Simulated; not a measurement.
# Ir2TbSi2, PBE +U: a self-consistent calculation at fixed positions

Program: an electronic-structure code (development build), plane waves with its own PAW datasets. The cell is a known structure type with other elements put in, then strained and with its atoms displaced. It was generated, and needn't be a real material.

## Input

Lengths are in Å, energies in eV and positions fractional. Keys for the starting density, mixing and convergence are left out.

```yaml
crystal:
  lattice:
    - [0.000277, 4.125914, -0.000832]
    - [4.124492, 0.000277, 0.001328]
    - [2.060778, 2.064101, -4.991253]
  atoms:
    - { symbol: Ir, position: [0.710185, 0.218402, 0.529426] }
    - { symbol: Ir, position: [0.239694, 0.797824, 0.502134] }
    - { symbol: Tb, position: [0.977724, 0.000387, 0.014372] }
    - { symbol: Si, position: [0.38155, 0.37211, 0.233489] }
    - { symbol: Si, position: [0.543419, 0.564218, 0.802974] }
kpoints:
  mp_grid: { grid: [5, 5, 4], shift: [0.0, 0.0, 0.5] }
magnetization:
  spin_polarized: true
scf:
  occupations: { method: fermi_dirac }
hamiltonian:
  pseudopotentials: { kind: paw }
  xc: pbe
  hubbard:
    projectors: all-electron-ortho-atomic
    sites:
      - { species: Ir, l: d, u_eff: 0.84 }
      - { species: Tb, l: f, u_eff: 6.48 }
basis:
  ecutwfc: 420
```

## Result

- Free energy: -35088.3796 eV per cell, -7017.6759 eV per atom (its zero depends on the PAW datasets)
- Energy extrapolated to zero smearing: -35088.3496 eV per cell
- Valence electrons: 61
- k-points at the start of the run: 50
- Spin: collinear
- Total spin moment of the cell: about 6.1 μB

Electrons near each atom are the smooth valence density's integral over a sphere (radii in Å: Ir 1.40, Tb 1.40, Si 1.40). The spheres may overlap, only waves up to 11 Å⁻¹ are summed, and the values aren't ionic charges. The spin moments are the program's own, from other spheres that don't overlap.

| Atom | Electrons | Spin moment, μB |
|---|---|---|
| Ir 1 | 16.13 | -0.01 |
| Ir 2 | 16.18 | -0.01 |
| Tb 3 | 16.71 | 6.04 |
| Si 4 | 4.07 | -0.01 |
| Si 5 | 3.95 | -0.01 |

Long-wave Fourier components of the smooth valence density, as the integral over the cell of the density times exp(-iG·r), in electrons:

| h k l | d, Å | Re | Im |
|---|---|---|---|
| 0 0 1 | 4.992 | -11.2 | 1.23 |
| 1 0 1 | 3.814 | 11.2 | 0.39 |
| 0 1 0 | 3.813 | 16.5 | -0.95 |
| 1 0 0 | 3.812 | 7.99 | 0.77 |
| 0 1 1 | 3.811 | 6.83 | -0.90 |
| 1 1 1 | 2.917 | -5.74 | 1.07 |
| 1 -1 0 | 2.917 | -5.67 | -2.35 |
| 1 0 2 | 2.591 | 12.1 | -0.47 |
| 0 1 -1 | 2.591 | 4.86 | 0.76 |
| 1 0 -1 | 2.590 | 13.0 | 3.18 |
| 0 1 2 | 2.589 | 11.7 | -2.16 |
| 1 -1 1 | 2.519 | 25.7 | 2.26 |
| 1 1 0 | 2.519 | 25.4 | 3.16 |
| 1 1 2 | 2.518 | 25.8 | -1.93 |

This state isn't known to be the ground state. An open f shell has many self-consistent states, and a run often ends in a higher one.
